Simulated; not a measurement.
# Hg4Cl8H4, r2SCAN: a self-consistent calculation at fixed positions

Program: an electronic-structure code (development build), plane waves with its own PAW datasets. The cell is a known structure type with other elements put in, then strained and with its atoms displaced. It was generated, and needn't be a real material.

## Input

Lengths are in Å, energies in eV and positions fractional. Keys for the starting density, mixing and convergence are left out.

```yaml
crystal:
  lattice:
    - [6.229016, -0.03212, -0.065201]
    - [3.145403, -6.018671, -0.027958]
    - [0.713831, 0.004543, -9.835886]
  atoms:
    - { symbol: Hg, position: [0.332255, 0.728596, 0.420005] }
    - { symbol: Hg, position: [0.939817, 0.724401, 0.085674] }
    - { symbol: Hg, position: [0.669539, 0.274302, 0.578478] }
    - { symbol: Hg, position: [0.068048, 0.262477, 0.928946] }
    - { symbol: Cl, position: [0.970368, 0.786248, 0.407083] }
    - { symbol: Cl, position: [0.252792, 0.786074, 0.078181] }
    - { symbol: Cl, position: [0.032708, 0.221474, 0.587344] }
    - { symbol: Cl, position: [0.77131, 0.215343, 0.91049] }
    - { symbol: Cl, position: [0.436494, 0.648122, 0.629004] }
    - { symbol: Cl, position: [0.920815, 0.648133, 0.845357] }
    - { symbol: Cl, position: [0.558677, 0.360612, 0.353056] }
    - { symbol: Cl, position: [0.071858, 0.354781, 0.147929] }
    - { symbol: H, position: [0.406936, 0.892965, 0.364551] }
    - { symbol: H, position: [0.711804, 0.866264, 0.136751] }
    - { symbol: H, position: [0.575402, 0.131843, 0.631879] }
    - { symbol: H, position: [0.29377, 0.121199, 0.865063] }
kpoints:
  mp_grid: { grid: [4, 3, 2], shift: [0.5, 0.5, 0.0] }
magnetization:
  spin_polarized: false
scf:
  occupations: { method: fermi_dirac, width: 0.022 }
  lower_state_search: "off"
hamiltonian:
  pseudopotentials: { kind: paw }
  xc: r2scan
basis:
  ecutwfc: 500
```

## Result

- Free energy: -64034.7796 eV per cell, -4002.1737 eV per atom (its zero depends on the PAW datasets)
- Energy extrapolated to zero smearing: -64034.7720 eV per cell
- Valence electrons: 140
- k-points at the start of the run: 12
- Spin: not polarised

Electrons near each atom are the smooth valence density's integral over a sphere (radii in Å: Hg 1.40, Cl 1.28, H 0.66). The spheres may overlap, only waves up to 11 Å⁻¹ are summed, and the values aren't ionic charges.

| Atom | Electrons |
|---|---|
| Hg 1 | 19.36 |
| Hg 2 | 19.20 |
| Hg 3 | 19.27 |
| Hg 4 | 19.37 |
| Cl 5 | 6.42 |
| Cl 6 | 6.36 |
| Cl 7 | 6.41 |
| Cl 8 | 6.53 |
| Cl 9 | 6.46 |
| Cl 10 | 6.24 |
| Cl 11 | 6.36 |
| Cl 12 | 6.38 |
| H 13 | 0.75 |
| H 14 | 0.92 |
| H 15 | 0.83 |
| H 16 | 0.86 |

Long-wave Fourier components of the smooth valence density, as its integral over the cell times exp(-iG·r), in electrons:

| h k l | d, Å | Re | Im |
|---|---|---|---|
| 0 0 1 | 9.828 | -0.55 | -1.80 |
| 0 1 0 | 6.002 | -15.9 | 0.06 |
| 1 1 0 | 5.538 | 23.8 | -1.89 |
| 1 0 0 | 5.491 | 24.2 | -0.79 |
| 0 1 -1 | 5.127 | -29.1 | -1.80 |
| 0 1 1 | 5.119 | 32.0 | 0.00 |
| 1 1 1 | 4.983 | -32.0 | -0.58 |
| 1 0 1 | 4.952 | 32.6 | -1.35 |
| 0 0 2 | 4.914 | 40.1 | -1.27 |
| 1 1 -1 | 4.680 | -55.6 | -1.50 |
| 1 0 -1 | 4.649 | 55.7 | -0.31 |
| 1 1 2 | 3.817 | 27.2 | -1.79 |
| 0 1 -2 | 3.805 | 0.61 | -3.57 |
| 1 0 2 | 3.804 | 26.3 | -3.34 |

This state isn't known to be the ground state.
